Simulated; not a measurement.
# CdF2, PBE: a self-consistent calculation at fixed positions

Program: an electronic-structure code (development build), plane waves with its own PAW datasets. The cell is strained, with displaced atoms. It was generated, and needn't be a real material.

## Input

Lengths are in Å, energies in eV and positions fractional. Keys for the starting density, mixing and convergence are left out.

```yaml
crystal:
  lattice:
    - [0.01792, 2.604251, 2.70573]
    - [2.69282, -0.04536, 2.76901]
    - [2.630232, 2.604942, 0.017229]
  atoms:
    - { symbol: Cd, position: [0.932021, 0.997362, 0.027219] }
    - { symbol: F, position: [0.259484, 0.249517, 0.256236] }
    - { symbol: F, position: [0.774371, 0.739288, 0.714451] }
kpoints:
  mp_grid: { grid: [6, 6, 6], shift: [0.0, 0.5, 0.0] }
magnetization:
  spin_polarized: false
scf:
  occupations: { method: fermi_dirac, width: 0.0338 }
  lower_state_search: "off"
hamiltonian:
  pseudopotentials: { kind: paw }
  xc: pbe
basis:
  ecutwfc: 420
```

## Result

- Free energy: -9871.7409 eV per cell, -3290.5803 eV per atom (its zero depends on the PAW datasets)
- Energy extrapolated to zero smearing: -9871.7409 eV per cell
- Valence electrons: 34
- k-points at the start of the run: 108
- Spin: not polarised

Electrons near each atom are the smooth valence density's integral over a sphere (radii in Å: Cd 1.40, F 0.96). The spheres may overlap, only waves up to 11 Å⁻¹ are summed, and the values aren't ionic charges.

| Atom | Electrons |
|---|---|
| Cd 1 | 18.73 |
| F 2 | 6.74 |
| F 3 | 6.73 |

Long-wave Fourier components of the smooth valence density, as its integral over the cell times exp(-iG·r), in electrons:

| h k l | d, Å | Re | Im |
|---|---|---|---|
| 0 1 0 | 3.147 | 13.5 | 0.22 |
| 1 1 1 | 3.076 | 14.5 | 3.70 |
| 1 0 0 | 3.051 | 12.9 | 5.56 |
| 0 0 1 | 3.050 | 12.0 | -2.44 |
| 1 1 0 | 2.728 | 0.98 | 6.16 |
| 0 1 1 | 2.651 | 2.17 | -3.18 |
| 1 0 1 | 2.627 | 1.72 | 3.25 |
| 1 2 1 | 1.930 | 16.1 | 2.98 |
| 0 1 -1 | 1.908 | 16.2 | 1.22 |
| 1 -1 0 | 1.882 | 15.3 | 2.42 |
| 2 1 1 | 1.876 | 13.9 | 4.93 |
| 1 0 -1 | 1.874 | 14.3 | 3.43 |
| 1 1 2 | 1.851 | 15.4 | 1.66 |
| 1 2 0 | 1.659 | 6.52 | 3.17 |

This state isn't known to be the ground state.
